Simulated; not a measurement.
# Na4Cl8Ag2, r2SCAN: a self-consistent calculation at fixed positions

Program: an electronic-structure code (development build), plane waves with its own PAW datasets. The cell is a known structure type with other elements put in, at an estimated volume, with no exact symmetry. It was generated, and needn't be a real material.

## Input

Lengths are in Å, energies in eV and positions fractional. Keys for the starting density, mixing and convergence are left out.

```yaml
crystal:
  lattice:
    - [4.16590296, 0.01664435, 0.04019075]
    - [0.04895617, 11.6498393, 0.04922933]
    - [-0.24559525, 0.02827742, 7.14551822]
  atoms:
    - { symbol: Na, position: [0.517554, 0.171118, 0.39697] }
    - { symbol: Na, position: [0.475134, 0.681538, 0.121487] }
    - { symbol: Na, position: [0.496789, 0.826528, 0.602977] }
    - { symbol: Na, position: [0.533273, 0.30826, 0.897837] }
    - { symbol: Cl, position: [0.023737, 0.18856, 0.125241] }
    - { symbol: Cl, position: [0.961297, 0.686646, 0.382921] }
    - { symbol: Cl, position: [0.971469, 0.799604, 0.869091] }
    - { symbol: Cl, position: [0.969433, 0.312637, 0.597691] }
    - { symbol: Ag, position: [0.018659, 0.998851, 0.986512] }
    - { symbol: Ag, position: [0.012297, 0.503261, 0.493976] }
    - { symbol: Cl, position: [0.471698, 0.952442, 0.252842] }
    - { symbol: Cl, position: [0.589414, 0.433978, 0.250737] }
    - { symbol: Cl, position: [0.548403, 0.050966, 0.768083] }
    - { symbol: Cl, position: [0.452671, 0.538636, 0.74435] }
kpoints:
  mp_grid: { grid: [4, 2, 3], shift: [0.5, 0.0, 0.0] }
magnetization:
  spin_polarized: false
scf:
  occupations: { method: fermi_dirac, width: 0.0259 }
  lower_state_search: "off"
hamiltonian:
  pseudopotentials: { kind: paw }
  xc: r2scan
basis:
  ecutwfc: 500
```

## Result

- Free energy: -29849.4818 eV per cell, -2132.1058 eV per atom (its zero depends on the PAW datasets)
- Energy extrapolated to zero smearing: -29849.4613 eV per cell
- Valence electrons: 130
- k-points at the start of the run: 12
- Spin: not polarised

Electrons near each atom are the smooth valence density's integral over a sphere (radii in Å: Na 1.40, Cl 1.28, Ag 1.40). The spheres may overlap, only waves up to 11 Å⁻¹ are summed, and the values aren't ionic charges.

| Atom | Electrons |
|---|---|
| Na 1 | 8.19 |
| Na 2 | 8.15 |
| Na 3 | 8.18 |
| Na 4 | 8.16 |
| Cl 5 | 6.23 |
| Cl 6 | 6.29 |
| Cl 7 | 6.22 |
| Cl 8 | 6.25 |
| Ag 9 | 17.91 |
| Ag 10 | 18.04 |
| Cl 11 | 6.19 |
| Cl 12 | 6.17 |
| Cl 13 | 6.21 |
| Cl 14 | 6.17 |

Long-wave Fourier components of the smooth valence density, as its integral over the cell times exp(-iG·r), in electrons:

| h k l | d, Å | Re | Im |
|---|---|---|---|
| 0 1 0 | 11.649 | 0.98 | -0.73 |
| 0 0 1 | 7.147 | -1.32 | -0.45 |
| 0 1 1 | 6.115 | 29.7 | 1.24 |
| 0 1 -1 | 6.070 | 30.7 | -3.02 |
| 0 2 0 | 5.825 | 14.9 | -0.56 |
| 0 2 1 | 4.534 | -12.6 | 1.21 |
| 0 2 -1 | 4.497 | 10.7 | -1.66 |
| 1 0 0 | 4.165 | 1.45 | 2.23 |
| 1 1 0 | 3.932 | 1.33 | -0.48 |
| 1 -1 0 | 3.911 | -6.04 | -2.61 |
| 0 3 0 | 3.883 | 0.28 | -0.13 |
| 1 0 -1 | 3.638 | 0.01 | -2.61 |
| 0 0 2 | 3.574 | 18.0 | 4.26 |
| 1 0 1 | 3.560 | -0.50 | -1.12 |

This state isn't known to be the ground state.
